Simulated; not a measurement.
# Ag4S6Si2, r2SCAN: a self-consistent calculation at fixed positions

Program: an electronic-structure code (development build), plane waves with its own PAW datasets. The cell is a known structure type with other elements put in, at an estimated volume. It was generated, and needn't be a real material.

## Input

Lengths are in Å, energies in eV and positions fractional. Keys for the starting density, mixing and convergence are left out.

```yaml
crystal:
  lattice:
    - [5.869207, 3.523714, 0.0]
    - [5.869207, -3.523714, 0.0]
    - [0.0, 0.0, -6.315707]
  atoms:
    - { symbol: Ag, position: [0.998, 0.306, 0.027] }
    - { symbol: Ag, position: [0.002, 0.694, 0.527] }
    - { symbol: Ag, position: [0.694, 0.002, 0.027] }
    - { symbol: Ag, position: [0.306, 0.998, 0.527] }
    - { symbol: S, position: [0.319, 0.681, 0.689] }
    - { symbol: S, position: [0.681, 0.319, 0.189] }
    - { symbol: S, position: [0.948, 0.336, 0.596] }
    - { symbol: S, position: [0.052, 0.664, 0.096] }
    - { symbol: S, position: [0.664, 0.052, 0.596] }
    - { symbol: S, position: [0.336, 0.948, 0.096] }
    - { symbol: Si, position: [0.405, 0.595, 0.048] }
    - { symbol: Si, position: [0.595, 0.405, 0.548] }
kpoints:
  mp_grid: { grid: [3, 3, 3], shift: [0.5, 0.5, 0.0] }
magnetization:
  spin_polarized: false
scf:
  occupations: { method: fermi_dirac }
  lower_state_search: "off"
hamiltonian:
  pseudopotentials: { kind: paw }
  xc: r2scan
basis:
  ecutwfc: 500
```

## Result

- Free energy: -37131.2406 eV per cell, -3094.2700 eV per atom (its zero depends on the PAW datasets)
- Energy extrapolated to zero smearing: -37131.2401 eV per cell
- Valence electrons: 120
- k-points at the start of the run: 8
- Spin: not polarised

Electrons near each atom are the smooth valence density's integral over a sphere (radii in Å: Ag 1.40, S 1.32, Si 1.40). The spheres may overlap, only waves up to 11 Å⁻¹ are summed, and the values aren't ionic charges.

| Atom | Electrons |
|---|---|
| Ag 1 | 18.06 |
| Ag 2 | 18.06 |
| Ag 3 | 18.06 |
| Ag 4 | 18.06 |
| S 5 | 5.59 |
| S 6 | 5.59 |
| S 7 | 5.36 |
| S 8 | 5.36 |
| S 9 | 5.36 |
| S 10 | 5.36 |
| Si 11 | 3.55 |
| Si 12 | 3.55 |

Long-wave Fourier components of the smooth valence density, as the integral over the cell of the density times exp(-iG·r), in electrons:

| h k l | d, Å | Re | Im |
|---|---|---|---|
| 0 1 0 | 6.042 | 17.9 | 0.00 |
| 1 0 0 | 6.042 | 17.9 | 0.00 |
| 1 1 0 | 5.869 | -11.7 | 0.00 |
| 0 1 1 | 4.366 | -5.51 | -21.5 |
| 0 1 -1 | 4.366 | 5.51 | -21.5 |
| 1 0 1 | 4.366 | 5.51 | 21.5 |
| 1 0 -1 | 4.366 | -5.51 | 21.5 |
| 1 -1 0 | 3.524 | -33.6 | 0.00 |
| 1 2 0 | 3.421 | -38.6 | 0.00 |
| 2 1 0 | 3.421 | -38.6 | 0.00 |
| 0 0 2 | 3.158 | 51.1 | -33.3 |
| 1 -1 1 | 3.077 | 0.76 | 41.9 |
| 1 -1 -1 | 3.077 | -0.76 | 41.9 |
| 0 2 0 | 3.021 | 5.26 | 0.00 |

This state isn't known to be the ground state.
